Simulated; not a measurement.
# Ge2Te2Zr2, PBE: a self-consistent calculation at fixed positions

Program: an electronic-structure code (development build), plane waves with its own PAW datasets. The cell is disordered. It was generated, and needn't be a real material.

## Input

Lengths are in Å, energies in eV and positions fractional. Keys for the starting density, mixing and convergence are left out.

```yaml
crystal:
  lattice:
    - [4.848192, 0.339141, 1.10184]
    - [0.617486, 5.022412, 0.422917]
    - [-0.425431, -0.115514, 5.635881]
  atoms:
    - { symbol: Ge, position: [0.895645, 0.151834, 0.347056] }
    - { symbol: Ge, position: [0.863865, 0.095931, 0.844531] }
    - { symbol: Te, position: [0.777267, 0.645942, 0.673113] }
    - { symbol: Te, position: [0.506337, 0.881599, 0.287491] }
    - { symbol: Zr, position: [0.352676, 0.308823, 0.646378] }
    - { symbol: Zr, position: [0.08769, 0.618787, 0.12863] }
kpoints:
  mp_grid: { grid: [4, 4, 3], shift: [0.5, 0.0, 0.5] }
magnetization:
  spin_polarized: false
scf:
  occupations: { method: fermi_dirac }
  lower_state_search: "off"
hamiltonian:
  pseudopotentials: { kind: paw }
  xc: pbe
basis:
  ecutwfc: 420
```

## Result

- Free energy: -30916.8291 eV per cell, -5152.8049 eV per atom (its zero depends on the PAW datasets)
- Energy extrapolated to zero smearing: -30916.7466 eV per cell
- Valence electrons: 84
- k-points at the start of the run: 24
- Spin: not polarised

Electrons near each atom are the smooth valence density's integral over a sphere (radii in Å: Ge 1.40, Te 1.40, Zr 1.40). The spheres may overlap, only waves up to 11 Å⁻¹ are summed, and the values aren't ionic charges.

| Atom | Electrons |
|---|---|
| Ge 1 | 12.97 |
| Ge 2 | 12.96 |
| Te 3 | 14.22 |
| Te 4 | 14.27 |
| Zr 5 | 9.99 |
| Zr 6 | 9.98 |

Long-wave Fourier components of the smooth valence density, as its integral over the cell times exp(-iG·r), in electrons:

| h k l | d, Å | Re | Im |
|---|---|---|---|
| 0 0 1 | 5.591 | -8.69 | -0.41 |
| 0 1 0 | 4.970 | 8.65 | -0.01 |
| 1 0 0 | 4.832 | 8.95 | 17.5 |
| 1 0 1 | 3.934 | -0.83 | -0.33 |
| 1 1 0 | 3.870 | -3.52 | 0.67 |
| 0 1 1 | 3.761 | 7.05 | -6.43 |
| 0 1 -1 | 3.670 | -5.81 | 13.1 |
| 1 0 -1 | 3.429 | 15.4 | -6.39 |
| 1 1 1 | 3.395 | 0.15 | 6.24 |
| 1 -1 0 | 3.164 | 0.30 | 16.5 |
| 1 1 -1 | 3.005 | 12.5 | 8.81 |
| 1 -1 1 | 2.846 | 4.82 | 22.4 |
| 0 0 2 | 2.796 | -21.2 | 3.53 |
| 1 -1 -1 | 2.670 | -18.3 | -17.9 |

This state isn't known to be the ground state.
